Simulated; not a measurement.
# Os2Mn2Nd, PBE: a self-consistent calculation at fixed positions

Program: an electronic-structure code (development build), plane waves with its own PAW datasets. The cell is a known structure type with other elements put in, then strained and with its atoms displaced. It was generated, and needn't be a real material.

## Input

Lengths are in Å, energies in eV and positions fractional. Keys for the starting density, mixing and convergence are left out.

```yaml
crystal:
  lattice:
    - [0.002872, 3.903119, 0.003575]
    - [3.915035, 0.002872, -0.002997]
    - [1.962965, 1.94821, -5.230072]
  atoms:
    - { symbol: Os, position: [0.342627, 0.39077, 0.254642] }
    - { symbol: Os, position: [0.646459, 0.670556, 0.769859] }
    - { symbol: Mn, position: [0.706227, 0.323575, 0.498953] }
    - { symbol: Mn, position: [0.269692, 0.789334, 0.467679] }
    - { symbol: Nd, position: [0.017311, 0.983189, 0.022898] }
kpoints:
  mp_grid: { grid: [5, 5, 4], shift: [0.0, 0.5, 0.5] }
magnetization:
  spin_polarized: true
scf:
  occupations: { method: gaussian, width: 0.0204 }
hamiltonian:
  pseudopotentials: { kind: paw }
  xc: pbe
basis:
  ecutwfc: 420
```

## Result

- Free energy: -37896.2308 eV per cell, -7579.2462 eV per atom (its zero depends on the PAW datasets)
- Energy extrapolated to zero smearing: -37896.2302 eV per cell
- Valence electrons: 76
- k-points at the start of the run: 50
- Spin: collinear
- Total spin moment of the cell: about 3.8 μB

Electrons near each atom are the smooth valence density's integral over a sphere (radii in Å: Os 1.40, Mn 1.40, Nd 1.40). The spheres may overlap, only waves up to 11 Å⁻¹ are summed, and the values aren't ionic charges. The spin moments are the program's own, from other spheres that don't overlap.

| Atom | Electrons | Spin moment, μB |
|---|---|---|
| Os 1 | 15.45 | -0.07 |
| Os 2 | 15.06 | -0.07 |
| Mn 3 | 15.29 | 0.68 |
| Mn 4 | 15.40 | 0.05 |
| Nd 5 | 11.77 | 2.99 |

Long-wave Fourier components of the smooth valence density, as its integral over the cell times exp(-iG·r), in electrons:

| h k l | d, Å | Re | Im |
|---|---|---|---|
| 0 0 1 | 5.230 | -14.3 | -4.36 |
| 0 1 1 | 3.668 | -3.87 | 3.13 |
| 0 1 0 | 3.665 | -7.73 | 4.41 |
| 1 0 0 | 3.659 | -8.94 | -1.67 |
| 1 0 1 | 3.655 | -7.98 | -0.85 |
| 1 1 1 | 2.766 | 1.68 | -1.11 |
| 1 -1 0 | 2.762 | 4.69 | -5.40 |
| 0 0 2 | 2.615 | 8.09 | 4.73 |
| 0 1 2 | 2.606 | 7.80 | -3.12 |
| 1 0 -1 | 2.603 | 23.0 | 1.38 |
| 0 1 -1 | 2.602 | 16.6 | -0.07 |
| 1 0 2 | 2.598 | 12.5 | -2.99 |
| 1 1 0 | 2.446 | 18.4 | -4.40 |
| 1 1 2 | 2.445 | 27.1 | -4.13 |

This state isn't known to be the ground state. An open f shell has many self-consistent states, and a run often ends in a higher one.
